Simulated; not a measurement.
# ErInPt2, PBE: a self-consistent calculation at fixed positions

Program: an electronic-structure code (development build), plane waves with its own PAW datasets. The cell is a known structure type with other elements put in, then strained and with its atoms displaced. It was generated, and needn't be a real material.

## Input

Lengths are in Å, energies in eV and positions fractional. Keys for the starting density, mixing and convergence are left out.

```yaml
crystal:
  lattice:
    - [0.090887, 3.202746, 3.299018]
    - [3.355065, -0.018754, 3.408658]
    - [3.323265, 3.280586, 0.013046]
  atoms:
    - { symbol: Er, position: [0.484982, 0.539085, 0.493692] }
    - { symbol: In, position: [0.00882, 0.005298, 0.927389] }
    - { symbol: Pt, position: [0.273902, 0.259236, 0.210771] }
    - { symbol: Pt, position: [0.735463, 0.732234, 0.783151] }
kpoints:
  mp_grid: { grid: [5, 5, 5], shift: [0.5, 0.5, 0.5] }
magnetization:
  spin_polarized: false
scf:
  occupations: { method: fermi_dirac }
  lower_state_search: "off"
hamiltonian:
  pseudopotentials: { kind: paw }
  xc: pbe
basis:
  ecutwfc: 420
```

## Result

- Free energy: -42732.3212 eV per cell, -10683.0803 eV per atom (its zero depends on the PAW datasets)
- Energy extrapolated to zero smearing: -42732.0294 eV per cell
- Valence electrons: 71
- k-points at the start of the run: 63
- Spin: not polarised

Electrons near each atom are the smooth valence density's integral over a sphere (radii in Å: Er 1.40, In 1.40, Pt 1.40). The spheres may overlap, only waves up to 11 Å⁻¹ are summed, and the values aren't ionic charges.

| Atom | Electrons |
|---|---|
| Er 1 | 20.32 |
| In 2 | 11.71 |
| Pt 3 | 17.09 |
| Pt 4 | 17.12 |

Long-wave Fourier components of the smooth valence density, as its integral over the cell times exp(-iG·r), in electrons:

| h k l | d, Å | Re | Im |
|---|---|---|---|
| 0 1 0 | 3.866 | -9.39 | 3.72 |
| 1 1 1 | 3.838 | -8.71 | 5.12 |
| 0 0 1 | 3.820 | -2.63 | 3.44 |
| 1 0 0 | 3.700 | -10.6 | -1.95 |
| 1 1 0 | 3.345 | 0.20 | -3.03 |
| 0 1 1 | 3.292 | -0.84 | -0.88 |
| 1 0 1 | 3.250 | -0.64 | 5.46 |
| 1 2 1 | 2.391 | 33.9 | -1.60 |
| 0 1 -1 | 2.366 | 32.6 | -6.05 |
| 1 1 2 | 2.335 | 31.6 | 3.95 |
| 1 0 -1 | 2.303 | 31.7 | -2.87 |
| 2 1 1 | 2.297 | 33.0 | 1.33 |
| 1 -1 0 | 2.291 | 32.6 | 2.91 |
| 1 2 0 | 2.043 | -0.99 | 3.54 |

This state isn't known to be the ground state.
